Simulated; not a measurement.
# Tl3AsS3, PBE: a self-consistent calculation at fixed positions

Program: an electronic-structure code (development build), plane waves with its own PAW datasets. The cell matches entry 9011432 of the Crystallography Open Database, at 1.002 times its volume per atom.

## Input

Lengths are in Å, energies in eV and positions fractional. Keys for the starting density, mixing and convergence are left out.

```yaml
crystal:
  lattice:
    - [6.000834, 0.0, 0.0]
    - [-1.640961, 5.772107, 0.0]
    - [-1.640961, -2.172497, 5.347664]
  atoms:
    - { symbol: Tl, position: [0.9957, 0.9957, 0.6088] }
    - { symbol: Tl, position: [0.6088, 0.9957, 0.9957] }
    - { symbol: Tl, position: [0.9957, 0.6088, 0.9957] }
    - { symbol: As, position: [0.4458, 0.4458, 0.4458] }
    - { symbol: S, position: [0.431, 0.431, 0.067] }
    - { symbol: S, position: [0.067, 0.431, 0.431] }
    - { symbol: S, position: [0.431, 0.067, 0.431] }
kpoints:
  mp_grid: { grid: [4, 4, 4], shift: [0.0, 0.0, 0.0] }
magnetization:
  spin_polarized: false
scf:
  occupations: { method: fermi_dirac }
  lower_state_search: "off"
hamiltonian:
  pseudopotentials: { kind: paw }
  xc: pbe
basis:
  ecutwfc: 420
```

## Result

- Free energy: -41896.8709 eV per cell, -5985.2673 eV per atom (its zero depends on the PAW datasets)
- Energy extrapolated to zero smearing: -41896.8703 eV per cell
- Valence electrons: 72
- k-points at the start of the run: 13
- Spin: not polarised

Electrons near each atom are the smooth valence density's integral over a sphere (radii in Å: Tl 1.40, As 1.40, S 1.32). The spheres may overlap, only waves up to 11 Å⁻¹ are summed, and the values aren't ionic charges.

| Atom | Electrons |
|---|---|
| Tl 1 | 11.17 |
| Tl 2 | 11.17 |
| Tl 3 | 11.17 |
| As 4 | 14.27 |
| S 5 | 5.31 |
| S 6 | 5.31 |
| S 7 | 5.31 |

Long-wave Fourier components of the smooth valence density, as its integral over the cell times exp(-iG·r), in electrons:

| h k l | d, Å | Re | Im |
|---|---|---|---|
| 0 1 0 | 5.348 | -3.74 | -3.02 |
| 0 0 1 | 5.348 | -3.74 | -3.02 |
| 1 0 0 | 5.348 | -3.74 | -3.02 |
| 1 -1 0 | 4.788 | 6.01 | 0.00 |
| 1 0 -1 | 4.788 | 6.01 | 0.00 |
| 0 1 -1 | 4.788 | 6.01 | 0.00 |
| 1 -1 -1 | 3.567 | -21.8 | -1.64 |
| 1 1 -1 | 3.567 | -21.8 | 1.64 |
| 1 -1 1 | 3.567 | -21.8 | 1.64 |
| 0 1 1 | 3.223 | -0.37 | 18.1 |
| 1 1 0 | 3.223 | -0.37 | 18.1 |
| 1 0 1 | 3.223 | -0.37 | 18.1 |
| 0 2 -1 | 2.861 | -8.50 | -10.2 |
| 1 0 -2 | 2.861 | -8.50 | 10.2 |

This state isn't known to be the ground state.
